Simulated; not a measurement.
# S2GdK, PBE +U with spin-orbit coupling: a self-consistent calculation at fixed positions

Program: an electronic-structure code (development build), plane waves with its own PAW datasets. The cell is strained, with displaced atoms. It was generated, and needn't be a real material.

## Input

Lengths are in Å, energies in eV and positions fractional. Keys for the starting density, mixing and convergence are left out.

```yaml
crystal:
  lattice:
    - [2.042291, 3.630929, 0.045098]
    - [-2.059644, 3.640948, -0.027358]
    - [0.135701, -2.405594, 7.28609]
  atoms:
    - { symbol: S, position: [0.265202, 0.176236, 0.700129] }
    - { symbol: S, position: [0.776994, 0.796822, 0.340979] }
    - { symbol: Gd, position: [0.480245, 0.428201, 0.452679], spin: 7, spin_axis: [0.49021, 0.87154, 0.01082] }
    - { symbol: K, position: [0.033423, 0.001542, 0.009141] }
kpoints:
  mp_grid: { grid: [5, 5, 3], shift: [0.0, 0.0, 0.5] }
magnetization:
  noncollinear: true
  spin_orbit: true
scf:
  occupations: { method: fermi_dirac }
hamiltonian:
  pseudopotentials: { kind: paw_fr }
  xc: pbe
  hubbard:
    projectors: all-electron-ortho-atomic
    sites: [{ species: Gd, l: f, u: 7.25, j: 0.85 }]
basis:
  ecutwfc: 420
```

## Result

- Free energy: -12689.7176 eV per cell, -3172.4294 eV per atom (its zero depends on the PAW datasets)
- Energy extrapolated to zero smearing: -12689.7175 eV per cell
- Valence electrons: 39
- k-points at the start of the run: 75
- Spin: spinor wavefunctions
- Total spin moment of the cell: about (3.4, 6.0, 0.1) μB

Electrons near each atom are the smooth valence density's integral over a sphere (radii in Å: S 1.32, Gd 1.40, K 1.40). The spheres may overlap, only waves up to 11 Å⁻¹ are summed, and the values aren't ionic charges. The spin moments are the program's own, under a smooth weight round each atom that overlaps its neighbours', so an atom can show some of a neighbour's spin and they needn't add up to the total.

| Atom | Electrons | Spin moment (x, y, z), μB |
|---|---|---|
| S 1 | 5.26 | -0.02, -0.03, 0.00 |
| S 2 | 5.68 | 0.03, 0.05, 0.00 |
| Gd 3 | 15.90 | 3.23, 5.73, 0.07 |
| K 4 | 7.83 | 0.00, 0.00, 0.00 |

Eigenvalues of the Hubbard occupation matrices (spin and orbital together):

- Gd 3 4f: 0.00 0.00 0.00 0.01 0.01 0.01 0.02 1.00 1.00 1.00 1.00 1.00 1.00 1.00

Long-wave Fourier components of the smooth valence density, as its integral over the cell times exp(-iG·r), in electrons:

| h k l | d, Å | Re | Im |
|---|---|---|---|
| 0 0 1 | 7.288 | -12.0 | -4.36 |
| 0 0 2 | 3.644 | 11.3 | 7.26 |
| 1 1 -1 | 3.584 | -5.50 | -4.22 |
| 1 0 0 | 3.536 | -5.76 | -2.66 |
| 0 1 0 | 3.516 | -2.21 | -4.91 |
| 1 1 0 | 3.455 | 9.11 | 5.38 |
| 0 1 -1 | 3.430 | 10.5 | 0.69 |
| 1 0 -1 | 3.356 | 10.8 | -2.76 |
| 1 0 1 | 3.032 | 19.2 | 1.66 |
| 1 1 -2 | 3.020 | 20.4 | 0.29 |
| 0 1 1 | 2.956 | 16.0 | 6.39 |
| 0 1 -2 | 2.809 | -2.85 | 2.63 |
| 1 1 1 | 2.803 | 1.77 | -9.44 |
| 1 0 -2 | 2.719 | -0.64 | 4.26 |

This state isn't known to be the ground state.
